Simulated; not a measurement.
# Cu6S4K2, a composed functional: a self-consistent calculation at fixed positions

Program: an electronic-structure code (development build), plane waves with its own PAW datasets. The cell is a slab in vacuum. It was generated, and needn't be a real material.

## Input

Lengths are in Å, energies in eV and positions fractional. Keys for the starting density, mixing and convergence are left out.

```yaml
crystal:
  lattice:
    - [8.259598, 0.0, 0.0]
    - [0.021977, 4.045683, 0.0]
    - [0.0, 0.0, 17.778389]
  atoms:
    - { symbol: Cu, position: [0.805579, 0.834028, 0.246188] }
    - { symbol: Cu, position: [0.532574, 0.784972, 0.138023] }
    - { symbol: S, position: [0.620552, 0.741094, 0.349865] }
    - { symbol: S, position: [0.740669, 0.73963, 0.049317] }
    - { symbol: Cu, position: [0.906109, 0.27199, 0.335044] }
    - { symbol: Cu, position: [0.519993, 0.215261, 0.044558] }
    - { symbol: K, position: [0.233103, 0.727888, 0.285128] }
    - { symbol: K, position: [0.147478, 0.709248, 0.08205] }
    - { symbol: Cu, position: [0.629503, 0.264478, 0.249143] }
    - { symbol: Cu, position: [0.74135, 0.310543, 0.137318] }
    - { symbol: S, position: [0.979541, 0.278149, 0.213344] }
    - { symbol: S, position: [0.425994, 0.250291, 0.181569] }
kpoints:
  mp_grid: { grid: [2, 5, 1], shift: [0.5, 0.5, 0.0] }
magnetization:
  spin_polarized: false
scf:
  occupations: { method: gaussian, width: 0.2581 }
  lower_state_search: "off"
hamiltonian:
  pseudopotentials: { kind: paw }
  xc:
    exchange: { pbe: { weight: 1.0, kappa: 1.037, mu: 0.2538 } }
    correlation: { pbe: { weight: 1.0, beta: 0.0359 } }
basis:
  ecutwfc: 420
```

## Result

- Free energy: -46673.9394 eV per cell, -3889.4949 eV per atom (its zero depends on the PAW datasets)
- Energy extrapolated to zero smearing: -46673.9257 eV per cell
- Valence electrons: 156
- k-points at the start of the run: 5
- Spin: not polarised

Electrons near each atom are the smooth valence density's integral over a sphere (radii in Å: Cu 1.40, S 1.32, K 1.40). The spheres may overlap, only waves up to 11 Å⁻¹ are summed, and the values aren't ionic charges.

| Atom | Electrons |
|---|---|
| Cu 1 | 18.59 |
| Cu 2 | 18.76 |
| S 3 | 5.12 |
| S 4 | 5.26 |
| Cu 5 | 18.28 |
| Cu 6 | 18.25 |
| K 7 | 7.85 |
| K 8 | 7.81 |
| Cu 9 | 18.94 |
| Cu 10 | 18.74 |
| S 11 | 5.39 |
| S 12 | 5.61 |

Long-wave Fourier components of the smooth valence density, as the integral over the cell of the density times exp(-iG·r), in electrons:

| h k l | d, Å | Re | Im |
|---|---|---|---|
| 0 0 1 | 17.778 | 45.1 | -118 |
| 0 0 2 | 8.889 | -44.7 | -39.1 |
| 1 0 0 | 8.259 | -26.3 | 58.0 |
| 1 0 1 | 7.491 | 16.6 | 21.8 |
| 1 0 -1 | 7.491 | -79.9 | -1.81 |
| 1 0 2 | 6.051 | -1.45 | 6.49 |
| 1 0 -2 | 6.051 | -22.5 | -61.9 |
| 0 0 3 | 5.926 | 2.09 | 1.40 |
| 1 0 3 | 4.815 | 4.82 | 10.5 |
| 1 0 -3 | 4.815 | 27.0 | -20.2 |
| 0 0 4 | 4.445 | 0.93 | -26.5 |
| 2 0 0 | 4.130 | 1.91 | -10.6 |
| 0 1 0 | 4.046 | 1.92 | -20.8 |
| 2 0 1 | 4.023 | 4.62 | -11.5 |

This state isn't known to be the ground state.
